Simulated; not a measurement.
# F3CsCa, PBE: a self-consistent calculation at fixed positions

Program: an electronic-structure code (development build), plane waves with its own PAW datasets. The cell is a known structure type with other elements put in, at an estimated volume. It was generated, and needn't be a real material.

## Input

Lengths are in Å, energies in eV and positions fractional. Keys for the starting density, mixing and convergence are left out.

```yaml
crystal:
  lattice:
    - [4.453775, 0.0, 0.0]
    - [0.0, 4.453775, 0.0]
    - [0.0, 0.0, 4.453775]
  atoms:
    - { symbol: F, position: [0.0, 0.5, 0.5] }
    - { symbol: F, position: [0.5, 0.0, 0.5] }
    - { symbol: F, position: [0.5, 0.5, 0.0] }
    - { symbol: Cs, position: [0.0, 0.0, 0.0] }
    - { symbol: Ca, position: [0.5, 0.5, 0.5] }
kpoints:
  mp_grid: { grid: [4, 4, 4], shift: [0.5, 0.5, 0.5] }
magnetization:
  spin_polarized: false
scf:
  occupations: { method: fermi_dirac, width: 0.0273 }
  lower_state_search: "off"
hamiltonian:
  pseudopotentials: { kind: paw }
  xc: pbe
basis:
  ecutwfc: 420
```

## Result

- Free energy: -9921.5875 eV per cell, -1984.3175 eV per atom (its zero depends on the PAW datasets)
- Energy extrapolated to zero smearing: -9921.5875 eV per cell
- Valence electrons: 40
- k-points at the start of the run: 4
- Spin: not polarised

Electrons near each atom are the smooth valence density's integral over a sphere (radii in Å: F 0.96, Cs 1.40, Ca 1.40). The spheres may overlap, only waves up to 11 Å⁻¹ are summed, and the values aren't ionic charges.

| Atom | Electrons |
|---|---|
| F 1 | 6.73 |
| F 2 | 6.73 |
| F 3 | 6.73 |
| Cs 4 | 6.72 |
| Ca 5 | 8.72 |

Long-wave Fourier components of the smooth valence density, as its integral over the cell times exp(-iG·r), in electrons:

| h k l | d, Å | Re | Im |
|---|---|---|---|
| 0 0 1 | 4.454 | -8.43 | 0.00 |
| 0 1 0 | 4.454 | -8.43 | 0.00 |
| 1 0 0 | 4.454 | -8.43 | 0.00 |
| 0 1 1 | 3.149 | 3.49 | 0.00 |
| 0 1 -1 | 3.149 | 3.49 | 0.00 |
| 1 0 1 | 3.149 | 3.49 | 0.00 |
| 1 0 -1 | 3.149 | 3.49 | 0.00 |
| 1 1 0 | 3.149 | 3.49 | 0.00 |
| 1 -1 0 | 3.149 | 3.49 | 0.00 |
| 1 1 1 | 2.571 | 12.2 | 0.00 |
| 1 1 -1 | 2.571 | 12.2 | 0.00 |
| 1 -1 1 | 2.571 | 12.2 | 0.00 |
| 1 -1 -1 | 2.571 | 12.2 | 0.00 |
| 0 0 2 | 2.227 | 18.8 | 0.00 |

This state isn't known to be the ground state.
